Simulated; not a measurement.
# Au2F6K2, r2SCAN: a self-consistent calculation at fixed positions

Program: an electronic-structure code (development build), plane waves with its own PAW datasets. The cell is a known structure type with other elements put in, at an estimated volume, with no exact symmetry. It was generated, and needn't be a real material.

## Input

Lengths are in Å, energies in eV and positions fractional. Keys for the starting density, mixing and convergence are left out.

```yaml
crystal:
  lattice:
    - [-3.06120996, 3.11023203, 4.07645789]
    - [3.08433745, -3.0195823, 4.02577779]
    - [3.03409612, 2.99246846, -4.00841801]
  atoms:
    - { symbol: Au, position: [0.49821, 0.995906, 0.495837] }
    - { symbol: Au, position: [0.007893, 0.498348, 0.512409] }
    - { symbol: F, position: [0.743696, 0.240397, 0.491742] }
    - { symbol: F, position: [0.253982, 0.748762, 0.503534] }
    - { symbol: K, position: [0.256702, 0.261241, 0.007317] }
    - { symbol: K, position: [0.748977, 0.73555, 0.990146] }
    - { symbol: F, position: [0.741104, 0.227113, 0.970036] }
    - { symbol: F, position: [0.220828, 0.261034, 0.489693] }
    - { symbol: F, position: [0.264694, 0.760083, 0.033406] }
    - { symbol: F, position: [0.770743, 0.727801, 0.50199] }
kpoints:
  mp_grid: { grid: [4, 4, 4], shift: [0.5, 0.5, 0.5] }
magnetization:
  spin_polarized: false
scf:
  occupations: { method: fermi_dirac, width: 0.0152 }
  lower_state_search: "off"
hamiltonian:
  pseudopotentials: { kind: paw }
  xc: r2scan
basis:
  ecutwfc: 500
```

## Result

- Free energy: -34269.8942 eV per cell, -3426.9894 eV per atom (its zero depends on the PAW datasets)
- Energy extrapolated to zero smearing: -34269.8931 eV per cell
- Valence electrons: 98
- k-points at the start of the run: 32
- Spin: not polarised

Electrons near each atom are the smooth valence density's integral over a sphere (radii in Å: Au 1.40, F 0.96, K 1.40). The spheres may overlap, only waves up to 11 Å⁻¹ are summed, and the values aren't ionic charges.

| Atom | Electrons |
|---|---|
| Au 1 | 18.14 |
| Au 2 | 18.17 |
| F 3 | 6.79 |
| F 4 | 6.78 |
| K 5 | 7.80 |
| K 6 | 7.80 |
| F 7 | 6.73 |
| F 8 | 6.76 |
| F 9 | 6.76 |
| F 10 | 6.74 |

Long-wave Fourier components of the smooth valence density, as its integral over the cell times exp(-iG·r), in electrons:

| h k l | d, Å | Re | Im |
|---|---|---|---|
| 1 0 0 | 4.927 | 0.30 | -0.85 |
| 0 1 0 | 4.896 | -0.79 | 0.24 |
| 1 0 -1 | 4.869 | 0.44 | -0.68 |
| 0 1 -1 | 4.822 | 0.33 | 1.29 |
| 1 -1 0 | 4.340 | -29.4 | 1.70 |
| 0 0 1 | 4.301 | -29.2 | 0.21 |
| 1 1 -1 | 4.050 | 28.5 | 1.43 |
| 1 -1 -1 | 3.059 | 23.3 | -0.19 |
| 1 -1 1 | 3.051 | 23.3 | -1.25 |
| 2 0 -1 | 2.979 | -22.7 | 1.28 |
| 1 1 0 | 2.978 | -22.4 | 0.12 |
| 0 2 -1 | 2.944 | -22.2 | -1.49 |
| 1 1 -2 | 2.920 | -22.1 | -0.43 |
| 2 -1 0 | 2.609 | 5.09 | 1.13 |

This state isn't known to be the ground state.
